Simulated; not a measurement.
# Ti4C2S2, PBE: a self-consistent calculation at fixed positions

Program: an electronic-structure code (development build), plane waves with its own PAW datasets. The cell matches entry 9008971 of the Crystallography Open Database, at 1.034 times its volume per atom.

## Input

Lengths are in Å, energies in eV and positions fractional. Keys for the starting density, mixing and convergence are left out.

```yaml
crystal:
  lattice:
    - [1.622842, 2.810843, 0.0]
    - [-1.622842, 2.810843, 0.0]
    - [0.0, 0.0, 11.324505]
  atoms:
    - { symbol: Ti, position: [0.33333, 0.33334, 0.099] }
    - { symbol: Ti, position: [0.66666, 0.66667, 0.599] }
    - { symbol: Ti, position: [0.33333, 0.33334, 0.401] }
    - { symbol: Ti, position: [0.66667, 0.66667, 0.901] }
    - { symbol: C, position: [0.0, 0.0, 0.0] }
    - { symbol: C, position: [0.0, 0.0, 0.5] }
    - { symbol: S, position: [0.66667, 0.66666, 0.25] }
    - { symbol: S, position: [0.33334, 0.33333, 0.75] }
kpoints:
  mp_grid: { grid: [6, 6, 2], shift: [0.0, 0.0, 0.0] }
magnetization:
  spin_polarized: false
scf:
  occupations: { method: fermi_dirac }
  lower_state_search: "off"
hamiltonian:
  pseudopotentials: { kind: paw }
  xc: pbe
basis:
  ecutwfc: 420
```

## Result

- Free energy: -12314.8652 eV per cell, -1539.3582 eV per atom (its zero depends on the PAW datasets)
- Energy extrapolated to zero smearing: -12314.8339 eV per cell
- Valence electrons: 68
- k-points at the start of the run: 14
- Spin: not polarised

Electrons near each atom are the smooth valence density's integral over a sphere (radii in Å: Ti 1.40, C 1.06, S 1.32). The spheres may overlap, only waves up to 11 Å⁻¹ are summed, and the values aren't ionic charges.

| Atom | Electrons |
|---|---|
| Ti 1 | 11.22 |
| Ti 2 | 11.22 |
| Ti 3 | 11.22 |
| Ti 4 | 11.22 |
| C 5 | 3.88 |
| C 6 | 3.88 |
| S 7 | 5.57 |
| S 8 | 5.57 |

Long-wave Fourier components of the smooth valence density, as its integral over the cell times exp(-iG·r), in electrons:

| h k l | d, Å | Re | Im |
|---|---|---|---|
| 0 0 2 | 5.662 | 10.6 | 0.00 |
| 0 0 4 | 2.831 | -12.6 | 0.00 |
| 0 1 0 | 2.811 | -11.6 | 0.00 |
| 1 0 0 | 2.811 | -11.6 | 0.00 |
| 1 1 0 | 2.811 | -11.6 | 0.00 |
| 1 1 1 | 2.728 | 9.73 | 0.00 |
| 1 1 -1 | 2.728 | -9.73 | 0.00 |
| 0 1 1 | 2.728 | -9.73 | 0.00 |
| 0 1 -1 | 2.728 | 9.73 | 0.00 |
| 1 0 1 | 2.728 | -9.73 | 0.00 |
| 1 0 -1 | 2.728 | 9.73 | 0.00 |
| 0 1 2 | 2.518 | 1.63 | 0.00 |
| 0 1 -2 | 2.518 | 1.63 | 0.00 |
| 1 0 2 | 2.518 | 1.63 | 0.00 |

This state isn't known to be the ground state.
